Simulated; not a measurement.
# Te4Sb2Ag2, PBE: a self-consistent calculation at fixed positions

Program: an electronic-structure code (development build), plane waves with its own PAW datasets. The cell is strained, with displaced atoms. It was generated, and needn't be a real material.

## Input

Lengths are in Å, energies in eV and positions fractional. Keys for the starting density, mixing and convergence are left out.

```yaml
crystal:
  lattice:
    - [4.267682, 0.155451, -6.006925]
    - [0.002613, 4.311723, -0.108073]
    - [4.296251, -0.150226, 6.027126]
  atoms:
    - { symbol: Te, position: [0.01926, 0.955899, 0.015276] }
    - { symbol: Te, position: [0.501037, 0.023785, 0.499721] }
    - { symbol: Te, position: [0.964924, 0.508807, 0.499092] }
    - { symbol: Te, position: [0.507182, 0.490897, 0.98376] }
    - { symbol: Sb, position: [0.237549, 0.970226, 0.770228] }
    - { symbol: Sb, position: [0.739949, 0.942301, 0.249799] }
    - { symbol: Ag, position: [0.255513, 0.507971, 0.259488] }
    - { symbol: Ag, position: [0.776261, 0.532188, 0.771475] }
kpoints:
  mp_grid: { grid: [3, 4, 3], shift: [0.0, 0.0, 0.5] }
magnetization:
  spin_polarized: false
scf:
  occupations: { method: fermi_dirac }
  lower_state_search: "off"
hamiltonian:
  pseudopotentials: { kind: paw }
  xc: pbe
basis:
  ecutwfc: 420
```

## Result

- Free energy: -56069.7992 eV per cell, -7008.7249 eV per atom (its zero depends on the PAW datasets)
- Energy extrapolated to zero smearing: -56069.7422 eV per cell
- Valence electrons: 132
- k-points at the start of the run: 19
- Spin: not polarised

Electrons near each atom are the smooth valence density's integral over a sphere (radii in Å: Te 1.40, Sb 1.40, Ag 1.40). The spheres may overlap, only waves up to 11 Å⁻¹ are summed, and the values aren't ionic charges.

| Atom | Electrons |
|---|---|
| Te 1 | 14.12 |
| Te 2 | 14.04 |
| Te 3 | 14.11 |
| Te 4 | 14.09 |
| Sb 5 | 12.99 |
| Sb 6 | 13.03 |
| Ag 7 | 17.94 |
| Ag 8 | 17.99 |

Long-wave Fourier components of the smooth valence density, as the integral over the cell of the density times exp(-iG·r), in electrons:

| h k l | d, Å | Re | Im |
|---|---|---|---|
| 0 0 1 | 6.991 | 2.83 | -0.27 |
| 1 0 0 | 6.960 | 2.01 | 1.90 |
| 1 0 -1 | 6.011 | 9.33 | -4.84 |
| 0 1 0 | 4.308 | -9.51 | 11.4 |
| 1 0 1 | 4.282 | -7.62 | 0.16 |
| 0 1 -1 | 3.714 | 0.03 | 5.30 |
| 1 1 0 | 3.713 | -5.33 | 2.11 |
| 1 0 -2 | 3.636 | -2.32 | 5.28 |
| 2 0 -1 | 3.623 | 1.75 | -8.62 |
| 0 1 1 | 3.622 | -0.12 | 2.65 |
| 1 -1 0 | 3.614 | 1.79 | -10.1 |
| 1 1 -1 | 3.588 | -3.88 | -2.64 |
| 0 0 2 | 3.495 | -4.80 | 8.12 |
| 2 0 0 | 3.480 | -5.71 | 3.56 |

This state isn't known to be the ground state.
